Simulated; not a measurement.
# Tl2Ca6O6, PBE: a self-consistent calculation at fixed positions

Program: an electronic-structure code (development build), plane waves with its own PAW datasets. The cell is a known structure type with other elements put in, then strained and with its atoms displaced. It was generated, and needn't be a real material.

## Input

Lengths are in Å, energies in eV and positions fractional. Keys for the starting density, mixing and convergence are left out.

```yaml
crystal:
  lattice:
    - [3.830464, -0.035814, -0.034833]
    - [-1.946248, 3.305569, -0.00751]
    - [-0.167107, -0.138084, 18.567271]
  atoms:
    - { symbol: Tl, position: [0.640583, 0.322612, 0.749447] }
    - { symbol: Tl, position: [0.338226, 0.683567, 0.248276] }
    - { symbol: Ca, position: [0.341856, 0.663437, 0.607209] }
    - { symbol: Ca, position: [0.677162, 0.341851, 0.111005] }
    - { symbol: Ca, position: [0.343202, 0.671826, 0.892101] }
    - { symbol: Ca, position: [0.665487, 0.332285, 0.391214] }
    - { symbol: Ca, position: [0.021792, 0.00945, 0.500257] }
    - { symbol: Ca, position: [0.004737, 0.998985, 0.999283] }
    - { symbol: O, position: [0.667344, 0.313535, 0.639031] }
    - { symbol: O, position: [0.340816, 0.671131, 0.137942] }
    - { symbol: O, position: [0.664765, 0.325759, 0.868235] }
    - { symbol: O, position: [0.334343, 0.650025, 0.366127] }
    - { symbol: O, position: [0.3297, 0.672003, 0.752294] }
    - { symbol: O, position: [0.671419, 0.327342, 0.250497] }
kpoints:
  mp_grid: { grid: [6, 6, 1], shift: [0.5, 0.0, 0.5] }
magnetization:
  spin_polarized: false
scf:
  occupations: { method: fermi_dirac }
  lower_state_search: "off"
hamiltonian:
  pseudopotentials: { kind: paw }
  xc: pbe
basis:
  ecutwfc: 420
```

## Result

- Free energy: -37193.0041 eV per cell, -2656.6431 eV per atom (its zero depends on the PAW datasets)
- Energy extrapolated to zero smearing: -37192.8702 eV per cell
- Valence electrons: 122
- k-points at the start of the run: 18
- Spin: not polarised

Electrons near each atom are the smooth valence density's integral over a sphere (radii in Å: Tl 1.40, Ca 1.40, O 0.95). The spheres may overlap, only waves up to 11 Å⁻¹ are summed, and the values aren't ionic charges.

| Atom | Electrons |
|---|---|
| Tl 1 | 11.57 |
| Tl 2 | 11.60 |
| Ca 3 | 8.74 |
| Ca 4 | 8.76 |
| Ca 5 | 8.78 |
| Ca 6 | 8.77 |
| Ca 7 | 8.64 |
| Ca 8 | 8.62 |
| O 9 | 5.68 |
| O 10 | 5.70 |
| O 11 | 5.65 |
| O 12 | 5.65 |
| O 13 | 5.65 |
| O 14 | 5.66 |

Long-wave Fourier components of the smooth valence density, as its integral over the cell times exp(-iG·r), in electrons:

| h k l | d, Å | Re | Im |
|---|---|---|---|
| 0 0 1 | 18.563 | 0.14 | -0.19 |
| 0 0 2 | 9.282 | -12.9 | 0.00 |
| 0 0 3 | 6.188 | -0.65 | 0.57 |
| 0 0 4 | 4.641 | -2.93 | 1.96 |
| 0 0 5 | 3.713 | 0.30 | 1.24 |
| 1 -1 0 | 3.337 | -22.7 | -0.21 |
| 1 -1 -1 | 3.289 | -4.44 | -0.88 |
| 0 1 0 | 3.287 | -20.8 | -0.62 |
| 1 0 0 | 3.282 | -24.1 | -0.87 |
| 1 -1 1 | 3.279 | 3.78 | 0.63 |
| 0 1 -1 | 3.245 | -4.50 | 0.15 |
| 1 0 -1 | 3.245 | 3.14 | 1.97 |
| 0 1 1 | 3.228 | 4.67 | 1.79 |
| 1 0 1 | 3.219 | -2.93 | -0.30 |

This state isn't known to be the ground state.
